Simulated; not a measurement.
# Mo6Ge2, PBE: a self-consistent calculation at fixed positions

Program: an electronic-structure code (development build), plane waves with its own PAW datasets. The cell is a known structure type with other elements put in, then strained and with its atoms displaced. It was generated, and needn't be a real material.

## Input

Lengths are in Å, energies in eV and positions fractional. Keys for the starting density, mixing and convergence are left out.

```yaml
crystal:
  lattice:
    - [4.907102, 0.051537, -0.096275]
    - [0.051537, 5.141675, 0.003004]
    - [-0.096275, 0.003004, 5.060152]
  atoms:
    - { symbol: Mo, position: [0.249602, 0.998012, 0.503216] }
    - { symbol: Mo, position: [0.496559, 0.756014, 0.021285] }
    - { symbol: Mo, position: [0.754082, 0.003028, 0.498708] }
    - { symbol: Mo, position: [0.493459, 0.251901, 0.990846] }
    - { symbol: Mo, position: [0.001116, 0.499926, 0.749974] }
    - { symbol: Mo, position: [0.994818, 0.488186, 0.255616] }
    - { symbol: Ge, position: [0.01738, 0.987887, 0.003899] }
    - { symbol: Ge, position: [0.501387, 0.492699, 0.497312] }
kpoints:
  mp_grid: { grid: [4, 4, 4], shift: [0.0, 0.5, 0.0] }
magnetization:
  spin_polarized: false
scf:
  occupations: { method: fermi_dirac }
  lower_state_search: "off"
hamiltonian:
  pseudopotentials: { kind: paw }
  xc: pbe
basis:
  ecutwfc: 420
```

## Result

- Free energy: -38326.7659 eV per cell, -4790.8457 eV per atom (its zero depends on the PAW datasets)
- Energy extrapolated to zero smearing: -38326.6842 eV per cell
- Valence electrons: 112
- k-points at the start of the run: 32
- Spin: not polarised

Electrons near each atom are the smooth valence density's integral over a sphere (radii in Å: Mo 1.40, Ge 1.40). The spheres may overlap, only waves up to 11 Å⁻¹ are summed, and the values aren't ionic charges.

| Atom | Electrons |
|---|---|
| Mo 1 | 12.84 |
| Mo 2 | 12.75 |
| Mo 3 | 12.81 |
| Mo 4 | 12.72 |
| Mo 5 | 12.74 |
| Mo 6 | 12.76 |
| Ge 7 | 13.28 |
| Ge 8 | 13.27 |

Long-wave Fourier components of the smooth valence density, as its integral over the cell times exp(-iG·r), in electrons:

| h k l | d, Å | Re | Im |
|---|---|---|---|
| 0 1 0 | 5.141 | 0.30 | -0.56 |
| 0 0 1 | 5.057 | -0.53 | -1.21 |
| 1 0 0 | 4.904 | 0.26 | -1.61 |
| 0 1 1 | 3.608 | 4.55 | 1.26 |
| 0 1 -1 | 3.602 | 2.39 | 1.37 |
| 1 0 -1 | 3.591 | 1.83 | -2.47 |
| 1 1 0 | 3.585 | 3.15 | -0.89 |
| 1 -1 0 | 3.512 | 2.80 | -2.07 |
| 1 0 1 | 3.454 | 3.21 | -1.19 |
| 1 1 -1 | 2.963 | 1.58 | -0.14 |
| 1 -1 -1 | 2.925 | -1.77 | -0.99 |
| 1 1 1 | 2.888 | -2.57 | -1.02 |
| 1 -1 1 | 2.847 | 1.88 | -1.60 |
| 0 2 0 | 2.570 | 30.4 | 3.67 |

This state isn't known to be the ground state.
